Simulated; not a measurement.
# F12TiAgZnSn, r2SCAN: a self-consistent calculation at fixed positions

Program: an electronic-structure code (development build), plane waves with its own PAW datasets. The cell is a stack of two films. It was generated, and needn't be a real material.

## Input

Lengths are in Å, energies in eV and positions fractional. Keys for the starting density, mixing and convergence are left out.

```yaml
crystal:
  lattice:
    - [5.172555, 0.027756, 0.133057]
    - [2.557664, -4.532561, -0.084663]
    - [0.234613, 0.288755, 8.960559]
  atoms:
    - { symbol: F, position: [0.515687, 0.196502, 0.252035] }
    - { symbol: F, position: [0.074765, 0.618294, 0.039612] }
    - { symbol: Ti, position: [0.801909, 0.8891, 0.143778], spin: 1.0 }
    - { symbol: F, position: [0.955384, 0.316462, 0.46725] }
    - { symbol: F, position: [0.036435, 0.77378, 0.308477] }
    - { symbol: F, position: [0.993878, 0.099234, 0.100952] }
    - { symbol: F, position: [0.594012, 0.710023, 0.206272] }
    - { symbol: Ag, position: [0.495796, 0.552455, 0.384748] }
    - { symbol: Zn, position: [0.981503, 0.963297, 0.933731] }
    - { symbol: Sn, position: [0.327246, 0.277834, 0.675063] }
    - { symbol: F, position: [0.620223, 0.934011, 0.812377] }
    - { symbol: F, position: [0.957514, 0.363594, 0.806145] }
    - { symbol: F, position: [0.366079, 0.578515, 0.80622] }
    - { symbol: F, position: [0.023354, 0.626934, 0.57134] }
    - { symbol: F, position: [0.664487, 0.201479, 0.564035] }
    - { symbol: F, position: [0.231133, 0.011388, 0.558123] }
kpoints:
  mp_grid: { grid: [4, 4, 2], shift: [0.5, 0.5, 0.5] }
magnetization:
  spin_polarized: true
scf:
  occupations: { method: fermi_dirac }
hamiltonian:
  pseudopotentials: { kind: paw }
  xc: r2scan
basis:
  ecutwfc: 500
```

## Result

- Free energy: -29186.4765 eV per cell, -1824.1548 eV per atom (its zero depends on the PAW datasets)
- Energy extrapolated to zero smearing: -29186.4587 eV per cell
- Valence electrons: 141
- k-points at the start of the run: 16
- Spin: collinear
- Total spin moment of the cell: about 1.0 μB

Electrons near each atom are the smooth valence density's integral over a sphere (radii in Å: F 0.96, Ti 1.40, Ag 1.40, Zn 1.40, Sn 1.40). The spheres may overlap, only waves up to 11 Å⁻¹ are summed, and the values aren't ionic charges. The spin moments are the program's own, from other spheres that don't overlap.

| Atom | Electrons | Spin moment, μB |
|---|---|---|
| F 1 | 6.80 | 0.00 |
| F 2 | 6.90 | 0.00 |
| Ti 3 | 13.51 | 0.00 |
| F 4 | 6.56 | 0.56 |
| F 5 | 6.70 | 0.00 |
| F 6 | 6.90 | 0.00 |
| F 7 | 6.81 | 0.01 |
| Ag 8 | 18.07 | 0.15 |
| Zn 9 | 12.22 | 0.00 |
| Sn 10 | 12.85 | 0.00 |
| F 11 | 6.66 | 0.00 |
| F 12 | 6.70 | 0.00 |
| F 13 | 6.73 | 0.00 |
| F 14 | 6.72 | 0.03 |
| F 15 | 6.81 | 0.01 |
| F 16 | 6.71 | 0.21 |

Long-wave Fourier components of the smooth valence density, as its integral over the cell times exp(-iG·r), in electrons:

| h k l | d, Å | Re | Im |
|---|---|---|---|
| 0 0 1 | 8.937 | -9.15 | -4.21 |
| 0 1 0 | 4.539 | -0.98 | 3.04 |
| 1 0 0 | 4.508 | 6.07 | 1.60 |
| 1 1 0 | 4.473 | 11.5 | 17.8 |
| 0 0 2 | 4.469 | -4.13 | -0.91 |
| 0 1 -1 | 4.158 | 2.01 | 13.6 |
| 1 0 1 | 4.156 | 35.6 | 15.8 |
| 1 1 1 | 4.020 | -1.13 | -3.50 |
| 1 1 -1 | 3.980 | -1.49 | 23.5 |
| 0 1 1 | 3.945 | 38.2 | 15.1 |
| 1 0 -1 | 3.906 | 5.02 | 3.67 |
| 1 0 2 | 3.304 | 26.0 | -12.1 |
| 0 1 -2 | 3.293 | 13.2 | 14.7 |
| 1 1 2 | 3.181 | 25.8 | 15.9 |

This state isn't known to be the ground state.
